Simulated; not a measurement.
# LaMgGe3, a composed functional: a self-consistent calculation at fixed positions

Program: an electronic-structure code (development build), plane waves with its own PAW datasets. The cell is a known structure type with other elements put in, then strained and with its atoms displaced. It was generated, and needn't be a real material.

## Input

Lengths are in Å, energies in eV and positions fractional. Keys for the starting density, mixing and convergence are left out.

```yaml
crystal:
  lattice:
    - [-0.087601, 4.494982, 0.057822]
    - [4.62727, -0.087601, 0.000578]
    - [2.269175, 2.137654, -5.16135]
  atoms:
    - { symbol: La, position: [0.00454, 0.006656, 0.996579] }
    - { symbol: Mg, position: [0.664624, 0.670481, 0.676266] }
    - { symbol: Ge, position: [0.435793, 0.437779, 0.130066] }
    - { symbol: Ge, position: [0.758909, 0.258959, 0.487257] }
    - { symbol: Ge, position: [0.25838, 0.76304, 0.478497] }
kpoints:
  mp_grid: { grid: [3, 3, 2], shift: [0, 0, 0] }
magnetization:
  spin_polarized: false
scf:
  occupations: { method: fermi_dirac }
hamiltonian:
  pseudopotentials: { kind: paw }
  xc:
    exchange: pbe
    correlation: pbe
    exx: { coeff: 0.266, omega: 0.307 }
basis:
  ecutwfc: 420
```

## Result

The hybrid ran on the mesh above. Its free energy and density were then corrected to a 4×4×4 mesh, by adding the change that a PBE run showed between the two meshes.

- Free energy: -21067.2345 eV per cell, -4213.4469 eV per atom (its zero depends on the PAW datasets)
- Valence electrons: 63
- k-points at the start of the run: 10
- Spin: not polarised

Electrons near each atom are the smooth valence density's integral over a sphere (radii in Å: La 1.40, Mg 1.40, Ge 1.40). The spheres may overlap, only waves up to 11 Å⁻¹ are summed, and the values aren't ionic charges.

| Atom | Electrons |
|---|---|
| La 1 | 8.08 |
| Mg 2 | 9.55 |
| Ge 3 | 12.87 |
| Ge 4 | 12.86 |
| Ge 5 | 12.90 |

Long-wave Fourier components of the smooth valence density, as its integral over the cell times exp(-iG·r), in electrons:

| h k l | d, Å | Re | Im |
|---|---|---|---|
| 0 0 1 | 5.189 | -12.2 | -3.58 |
| 0 1 0 | 4.226 | -7.90 | 2.60 |
| 0 1 1 | 4.223 | -8.46 | -2.17 |
| 1 0 0 | 4.161 | -8.39 | 2.40 |
| 1 0 1 | 4.084 | -9.30 | -2.40 |
| 1 -1 0 | 3.286 | 1.76 | 0.16 |
| 1 1 1 | 3.162 | 1.48 | -0.65 |
| 1 -1 -1 | 2.799 | 25.3 | -1.16 |
| 1 0 -1 | 2.775 | 7.50 | -8.39 |
| 0 1 -1 | 2.772 | 6.17 | -8.45 |
| 0 1 2 | 2.769 | 6.37 | 7.62 |
| 1 -1 1 | 2.754 | 24.6 | 1.72 |
| 1 1 0 | 2.723 | 24.2 | -1.82 |
| 1 0 2 | 2.707 | 7.89 | 8.05 |

This state isn't known to be the ground state.
